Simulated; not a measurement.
# Ho4H8S, LDA: a self-consistent calculation at fixed positions

Program: an electronic-structure code (development build), plane waves with its own PAW datasets. The cell is a crystal's, with a point defect. It was generated, and needn't be a real material.

## Input

Lengths are in Å, energies in eV and positions fractional. Keys for the starting density, mixing and convergence are left out.

```yaml
crystal:
  lattice:
    - [6.563772, -0.020016, -0.017968]
    - [-0.023095, 7.424207, 0.100568]
    - [-0.01094, 0.053071, 4.038488]
  atoms:
    - { symbol: Ho, position: [0.013215, 0.114225, 0.254246] }
    - { symbol: Ho, position: [0.988266, 0.885863, 0.754564] }
    - { symbol: Ho, position: [0.511565, 0.389772, 0.252558] }
    - { symbol: Ho, position: [0.496691, 0.609687, 0.76174] }
    - { symbol: H, position: [0.01219, 0.440087, 0.253351] }
    - { symbol: H, position: [0.989804, 0.571484, 0.746385] }
    - { symbol: H, position: [0.505733, 0.069733, 0.250945] }
    - { symbol: H, position: [0.489124, 0.931115, 0.738424] }
    - { symbol: H, position: [0.243559, 0.741552, 0.241053] }
    - { symbol: H, position: [0.757137, 0.25766, 0.747077] }
    - { symbol: H, position: [0.741704, 0.755496, 0.236614] }
    - { symbol: H, position: [0.251256, 0.24037, 0.743356] }
    - { symbol: S, position: [0.940018, 0.580292, 0.218292] }
kpoints:
  mp_grid: { grid: [3, 3, 5], shift: [0.5, 0.5, 0.5] }
magnetization:
  spin_polarized: false
scf:
  occupations: { method: fermi_dirac }
  lower_state_search: "off"
hamiltonian:
  pseudopotentials: { kind: paw }
  xc: lda
total_charge: -1
basis:
  ecutwfc: 420
```

## Result

- Free energy: -45371.0079 eV per cell, -3490.0775 eV per atom (its zero depends on the PAW datasets)
- Energy extrapolated to zero smearing: -45369.9594 eV per cell
- Valence electrons: 99
- k-points at the start of the run: 23
- Spin: not polarised

Electrons near each atom are the smooth valence density's integral over a sphere (radii in Å: Ho 1.40, H 0.66, S 1.32). The spheres may overlap, only waves up to 11 Å⁻¹ are summed, and the values aren't ionic charges.

| Atom | Electrons |
|---|---|
| Ho 1 | 19.21 |
| Ho 2 | 19.25 |
| Ho 3 | 19.26 |
| Ho 4 | 19.25 |
| H 5 | 1.01 |
| H 6 | 0.55 |
| H 7 | 0.52 |
| H 8 | 0.51 |
| H 9 | 0.54 |
| H 10 | 0.53 |
| H 11 | 0.57 |
| H 12 | 0.53 |
| S 13 | 5.74 |

Long-wave Fourier components of the smooth valence density, as its integral over the cell times exp(-iG·r), in electrons:

| h k l | d, Å | Re | Im |
|---|---|---|---|
| 0 1 0 | 7.422 | -5.10 | 2.55 |
| 1 0 0 | 6.564 | 4.38 | 2.61 |
| 1 -1 0 | 4.932 | 47.6 | -4.32 |
| 1 1 0 | 4.902 | 44.5 | -0.27 |
| 0 0 1 | 4.037 | 1.69 | -3.71 |
| 0 2 0 | 3.711 | 11.1 | -3.01 |
| 0 1 1 | 3.587 | -36.8 | 4.75 |
| 0 1 -1 | 3.508 | 33.8 | -0.95 |
| 1 0 -1 | 3.447 | -0.49 | 3.06 |
| 1 0 1 | 3.431 | -0.08 | -2.42 |
| 2 0 0 | 3.282 | 59.7 | 0.24 |
| 1 -2 0 | 3.239 | 2.72 | 3.12 |
| 1 2 0 | 3.222 | -2.95 | -1.59 |
| 1 -1 -1 | 3.158 | 4.47 | -2.27 |

This state isn't known to be the ground state.
